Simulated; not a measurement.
# CSeOH4, PBE: a self-consistent calculation at fixed positions

Program: an electronic-structure code (development build), plane waves with its own PAW datasets. The system is an isolated atom, molecule or cluster in a periodic box.

## Input

Lengths are in Å, energies in eV and positions fractional. Keys for the starting density, mixing and convergence are left out.

```yaml
crystal:
  lattice:
    - [11.310231, 0.0, 0.0]
    - [0.0, 12.895834, 0.0]
    - [0.0, 0.0, 11.067174]
  atoms:
    - { symbol: C, position: [0.473197955, 0.437846793, 0.511390108], spin: 0.3333 }
    - { symbol: Se, position: [0.590989986, 0.515617901, 0.420719476], spin: 0.3333 }
    - { symbol: O, position: [0.596675909, 0.628644791, 0.523921814], spin: 0.3333 }
    - { symbol: H, position: [0.403324091, 0.41249444, 0.451166639], spin: 0.0 }
    - { symbol: H, position: [0.437725765, 0.484645837, 0.579280524], spin: 0.0 }
    - { symbol: H, position: [0.513543852, 0.370647371, 0.550802519], spin: 0.0 }
    - { symbol: H, position: [0.525132408, 0.629352629, 0.566551828], spin: 0.0 }
kpoints:
  mp_grid: { grid: [1, 1, 1], shift: [0.0, 0.0, 0.0] }
magnetization:
  spin_polarized: true
scf:
  occupations: { method: fermi_dirac, width: 0.079 }
hamiltonian:
  pseudopotentials: { kind: paw }
  xc: pbe
basis:
  ecutwfc: 420
total_charge: -1
```

## Result

- Free energy: -6351.1335 eV per cell, -907.3048 eV per atom (its zero depends on the PAW datasets)
- Energy extrapolated to zero smearing: -6351.0596 eV per cell
- Valence electrons: 31
- k-points at the start of the run: 1
- Spin: collinear
- Total spin moment of the cell: about 0.1 μB

Electrons near each atom are the smooth valence density's integral over a sphere (radii in Å: C 1.06, Se 1.40, O 0.95, H 0.66). The spheres may overlap, only waves up to 11 Å⁻¹ are summed, and the values aren't ionic charges. The spin moments are the program's own, from other spheres that don't overlap.

| Atom | Electrons | Spin moment, μB |
|---|---|---|
| C 1 | 4.53 | 0.00 |
| Se 2 | 15.35 | 0.04 |
| O 3 | 5.85 | 0.02 |
| H 4 | 0.88 | 0.00 |
| H 5 | 0.93 | 0.00 |
| H 6 | 0.90 | 0.00 |
| H 7 | 1.14 | 0.00 |

Long-wave Fourier components of the smooth valence density, as its integral over the cell times exp(-iG·r), in electrons:

| h k l | d, Å | Re | Im |
|---|---|---|---|
| 0 1 0 | 12.896 | -26.5 | 3.80 |
| 1 0 0 | 11.310 | -25.4 | 10.6 |
| 0 0 1 | 11.067 | -27.0 | -5.45 |
| 1 1 0 | 8.503 | 18.3 | -12.2 |
| 1 -1 0 | 8.503 | 26.1 | -6.49 |
| 0 1 1 | 8.398 | 23.5 | 2.22 |
| 0 1 -1 | 8.398 | 23.4 | -9.30 |
| 1 0 1 | 7.910 | 26.0 | -5.01 |
| 1 0 -1 | 7.910 | 19.3 | -13.7 |
| 1 1 1 | 6.743 | -19.6 | 6.12 |
| 1 1 -1 | 6.743 | -12.5 | 15.3 |
| 1 -1 1 | 6.743 | -26.6 | 0.93 |
| 1 -1 -1 | 6.743 | -20.0 | 10.1 |
| 0 2 0 | 6.448 | 17.7 | -4.99 |

This state isn't known to be the ground state.
